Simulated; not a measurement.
# Br3PbCs, BLYP: a self-consistent calculation at fixed positions

Program: an electronic-structure code (development build), plane waves with its own PAW datasets. The cell matches entry 1533063 of the Crystallography Open Database, at 1.032 times its volume per atom.

## Input

Lengths are in Å, energies in eV and positions fractional. Keys for the starting density, mixing and convergence are left out.

```yaml
crystal:
  lattice:
    - [5.93284925, 0.0, 0.0]
    - [0.0, 5.93284925, 0.0]
    - [0.0, 0.0, 5.93284925]
  atoms:
    - { symbol: Br, position: [0.0, 0.5, 0.5] }
    - { symbol: Br, position: [0.5, 0.0, 0.5] }
    - { symbol: Br, position: [0.5, 0.5, 0.0] }
    - { symbol: Pb, position: [0.5, 0.5, 0.5] }
    - { symbol: Cs, position: [0.0, 0.0, 0.0] }
kpoints:
  mp_grid: { grid: [3, 3, 3], shift: [0.5, 0.5, 0.5] }
magnetization:
  spin_polarized: false
scf:
  occupations: { method: fermi_dirac }
  lower_state_search: "off"
hamiltonian:
  pseudopotentials: { kind: paw }
  xc: blyp
basis:
  ecutwfc: 420
```

## Result

- Free energy: -26015.1118 eV per cell, -5203.0224 eV per atom (its zero depends on the PAW datasets)
- Energy extrapolated to zero smearing: -26015.1118 eV per cell
- Valence electrons: 44
- k-points at the start of the run: 4
- Spin: not polarised

Electrons near each atom are the smooth valence density's integral over a sphere (radii in Å: Br 1.40, Pb 1.40, Cs 1.40). The spheres may overlap, only waves up to 11 Å⁻¹ are summed, and the values aren't ionic charges.

| Atom | Electrons |
|---|---|
| Br 1 | 6.08 |
| Br 2 | 6.08 |
| Br 3 | 6.08 |
| Pb 4 | 11.83 |
| Cs 5 | 6.65 |

Long-wave Fourier components of the smooth valence density, as its integral over the cell times exp(-iG·r), in electrons:

| h k l | d, Å | Re | Im |
|---|---|---|---|
| 0 0 1 | 5.933 | -10.7 | 0.00 |
| 0 1 0 | 5.933 | -10.7 | 0.00 |
| 1 0 0 | 5.933 | -10.7 | 0.00 |
| 0 1 1 | 4.195 | 9.98 | 0.00 |
| 0 1 -1 | 4.195 | 9.98 | 0.00 |
| 1 0 1 | 4.195 | 9.98 | 0.00 |
| 1 0 -1 | 4.195 | 9.98 | 0.00 |
| 1 1 0 | 4.195 | 9.98 | 0.00 |
| 1 -1 0 | 4.195 | 9.98 | 0.00 |
| 1 1 1 | 3.425 | 6.17 | 0.00 |
| 1 1 -1 | 3.425 | 6.17 | 0.00 |
| 1 -1 1 | 3.425 | 6.17 | 0.00 |
| 1 -1 -1 | 3.425 | 6.17 | 0.00 |
| 0 0 2 | 2.966 | 18.8 | 0.00 |

This state isn't known to be the ground state.
